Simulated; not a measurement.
# CaSn3, a composed functional: a self-consistent calculation at fixed positions

Program: an electronic-structure code (development build), plane waves with its own PAW datasets. The cell matches entry 5910066 of the Crystallography Open Database, at 1.035 times its volume per atom.

## Input

Lengths are in Å, energies in eV and positions fractional. Keys for the starting density, mixing and convergence are left out.

```yaml
crystal:
  lattice:
    - [4.786929, 0.0, 0.0]
    - [0.0, 4.786929, 0.0]
    - [0.0, 0.0, 4.786929]
  atoms:
    - { symbol: Ca, position: [0.0, 0.0, 0.0] }
    - { symbol: Sn, position: [0.0, 0.5, 0.5] }
    - { symbol: Sn, position: [0.5, 0.0, 0.5] }
    - { symbol: Sn, position: [0.5, 0.5, 0.0] }
kpoints:
  mp_grid: { grid: [2, 2, 2], shift: [0, 0, 0] }
magnetization:
  spin_polarized: false
scf:
  occupations: { method: fermi_dirac }
hamiltonian:
  pseudopotentials: { kind: paw }
  xc:
    exchange: pbe
    correlation: pbe
    exx: { coeff: 0.234, omega: 0.137 }
basis:
  ecutwfc: 420
```

## Result

The hybrid ran on the mesh above. Its free energy and density were then corrected to a 4×4×4 mesh, by adding the change that a PBE run showed between the two meshes.

- Free energy: -19903.0202 eV per cell, -4975.7550 eV per atom (its zero depends on the PAW datasets)
- Valence electrons: 52
- k-points at the start of the run: 4
- Spin: not polarised

Electrons near each atom are the smooth valence density's integral over a sphere (radii in Å: Ca 1.40, Sn 1.40). The spheres may overlap, only waves up to 11 Å⁻¹ are summed, and the values aren't ionic charges.

| Atom | Electrons |
|---|---|
| Ca 1 | 8.42 |
| Sn 2 | 12.14 |
| Sn 3 | 12.14 |
| Sn 4 | 12.14 |

Long-wave Fourier components of the smooth valence density, as its integral over the cell times exp(-iG·r), in electrons:

| h k l | d, Å | Re | Im |
|---|---|---|---|
| 0 0 1 | 4.787 | -3.42 | 0.00 |
| 0 1 0 | 4.787 | -3.42 | 0.00 |
| 1 0 0 | 4.787 | -3.42 | 0.00 |
| 0 1 1 | 3.385 | -2.90 | 0.00 |
| 0 1 -1 | 3.385 | -2.90 | 0.00 |
| 1 0 1 | 3.385 | -2.90 | 0.00 |
| 1 0 -1 | 3.385 | -2.90 | 0.00 |
| 1 1 0 | 3.385 | -2.90 | 0.00 |
| 1 -1 0 | 3.385 | -2.90 | 0.00 |
| 1 1 1 | 2.764 | 27.7 | 0.00 |
| 1 1 -1 | 2.764 | 27.7 | 0.00 |
| 1 -1 1 | 2.764 | 27.7 | 0.00 |
| 1 -1 -1 | 2.764 | 27.7 | 0.00 |
| 0 0 2 | 2.393 | 24.0 | 0.00 |

This state isn't known to be the ground state.
